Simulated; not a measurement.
# TlAlF4, B3LYP5: a self-consistent calculation at fixed positions

Program: an electronic-structure code (development build), plane waves with its own PAW datasets. The cell is strained, with displaced atoms. It was generated, and needn't be a real material.

## Input

Lengths are in Å, energies in eV and positions fractional. Keys for the starting density, mixing and convergence are left out.

```yaml
crystal:
  lattice:
    - [3.673532, 0.006165, -0.015222]
    - [0.006165, 3.687565, -0.003693]
    - [-0.026785, -0.006497, 6.469159]
  atoms:
    - { symbol: Tl, position: [0.475473, 0.517954, 0.496512] }
    - { symbol: Al, position: [0.017682, 0.01554, 0.003031] }
    - { symbol: F, position: [0.562798, 0.013897, 0.978571] }
    - { symbol: F, position: [0.031321, 0.498492, 0.987837] }
    - { symbol: F, position: [0.9555, 0.011192, 0.26236] }
    - { symbol: F, position: [0.001281, 0.980713, 0.719834] }
kpoints:
  mp_grid: { grid: [3, 3, 2], shift: [0, 0, 0] }
magnetization:
  spin_polarized: false
scf:
  occupations: { method: fermi_dirac }
hamiltonian:
  pseudopotentials: { kind: paw }
  xc: b3lyp5
basis:
  ecutwfc: 420
```

## Result

The hybrid ran on the mesh above. Its free energy and density were then corrected to a 5×5×3 mesh, by adding the change that a BLYP run showed between the two meshes.

- Free energy: -15237.0502 eV per cell, -2539.5084 eV per atom (its zero depends on the PAW datasets)
- Valence electrons: 44
- k-points at the start of the run: 10
- Spin: not polarised

Electrons near each atom are the smooth valence density's integral over a sphere (radii in Å: Tl 1.40, Al 1.40, F 0.96). The spheres may overlap, only waves up to 11 Å⁻¹ are summed, and the values aren't ionic charges.

| Atom | Electrons |
|---|---|
| Tl 1 | 11.08 |
| Al 2 | 4.89 |
| F 3 | 6.86 |
| F 4 | 6.84 |
| F 5 | 6.81 |
| F 6 | 6.77 |

Long-wave Fourier components of the smooth valence density, as its integral over the cell times exp(-iG·r), in electrons:

| h k l | d, Å | Re | Im |
|---|---|---|---|
| 0 0 1 | 6.469 | 2.49 | 1.07 |
| 0 1 0 | 3.688 | 4.56 | 0.56 |
| 1 0 0 | 3.673 | 4.81 | 1.47 |
| 0 0 2 | 3.235 | 8.08 | 1.47 |
| 0 1 -1 | 3.206 | 7.24 | -1.92 |
| 1 0 -1 | 3.206 | 5.22 | 2.08 |
| 0 1 1 | 3.201 | 5.22 | -1.14 |
| 1 0 1 | 3.183 | 7.96 | 2.10 |
| 1 1 0 | 2.607 | 6.61 | 5.18 |
| 1 -1 0 | 2.598 | 5.86 | 5.27 |
| 1 0 -2 | 2.438 | -13.5 | 0.61 |
| 0 1 -2 | 2.434 | -15.0 | 0.67 |
| 0 1 2 | 2.429 | -14.3 | -0.85 |
| 1 1 -1 | 2.424 | -15.6 | 3.81 |

This state isn't known to be the ground state.
